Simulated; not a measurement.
# Yb2Si2V6, PBE: a self-consistent calculation at fixed positions

Program: an electronic-structure code (development build), plane waves with its own PAW datasets. The cell is a known structure type with other elements put in, at an estimated volume. It was generated, and needn't be a real material.

## Input

Lengths are in Å, energies in eV and positions fractional. Keys for the starting density, mixing and convergence are left out.

```yaml
crystal:
  lattice:
    - [4.20329407, 0.0, 0.0]
    - [0.0, 8.40658815, 0.0]
    - [0.0, 0.0, 4.20329407]
  atoms:
    - { symbol: Yb, position: [0.0, 0.0, 0.0] }
    - { symbol: Yb, position: [0.0, 0.5, 0.0] }
    - { symbol: Si, position: [0.5, 0.25, 0.5] }
    - { symbol: Si, position: [0.5, 0.75, 0.5] }
    - { symbol: V, position: [0.0, 0.25, 0.5] }
    - { symbol: V, position: [0.0, 0.75, 0.5] }
    - { symbol: V, position: [0.5, 0.0, 0.5] }
    - { symbol: V, position: [0.5, 0.5, 0.5] }
    - { symbol: V, position: [0.5, 0.25, 0.0] }
    - { symbol: V, position: [0.5, 0.75, 0.0] }
kpoints:
  mp_grid: { grid: [4, 2, 4], shift: [0.0, 0.0, 0.0] }
magnetization:
  spin_polarized: true
scf:
  occupations: { method: fermi_dirac }
hamiltonian:
  pseudopotentials: { kind: paw }
  xc: pbe
basis:
  ecutwfc: 420
```

## Result

- Free energy: -46326.7714 eV per cell, -4632.6771 eV per atom (its zero depends on the PAW datasets)
- Energy extrapolated to zero smearing: -46326.5042 eV per cell
- Valence electrons: 134
- k-points at the start of the run: 12
- Spin: collinear, with every site's spin moment under 0.01 μB

Electrons near each atom are the smooth valence density's integral over a sphere (radii in Å: Yb 1.40, Si 1.40, V 1.40). The spheres may overlap, only waves up to 11 Å⁻¹ are summed, and the values aren't ionic charges.

| Atom | Electrons |
|---|---|
| Yb 1 | 22.27 |
| Yb 2 | 22.27 |
| Si 3 | 5.53 |
| Si 4 | 5.53 |
| V 5 | 12.70 |
| V 6 | 12.70 |
| V 7 | 12.70 |
| V 8 | 12.70 |
| V 9 | 12.70 |
| V 10 | 12.70 |

Long-wave Fourier components of the smooth valence density, as its integral over the cell times exp(-iG·r), in electrons:

| h k l | d, Å | Re | Im |
|---|---|---|---|
| 0 2 0 | 4.203 | 13.8 | 0.00 |
| 0 0 1 | 4.203 | 13.8 | 0.00 |
| 1 0 0 | 4.203 | 13.8 | 0.00 |
| 0 2 1 | 2.972 | 18.4 | 0.00 |
| 0 2 -1 | 2.972 | 18.4 | 0.00 |
| 1 2 0 | 2.972 | 18.4 | 0.00 |
| 1 -2 0 | 2.972 | 18.4 | 0.00 |
| 1 0 1 | 2.972 | 18.4 | 0.00 |
| 1 0 -1 | 2.972 | 18.4 | 0.00 |
| 1 2 1 | 2.427 | 68.9 | 0.00 |
| 1 2 -1 | 2.427 | 68.9 | 0.00 |
| 1 -2 1 | 2.427 | 68.9 | 0.00 |
| 1 -2 -1 | 2.427 | 68.9 | 0.00 |
| 0 4 0 | 2.102 | 61.2 | 0.00 |

This state isn't known to be the ground state.
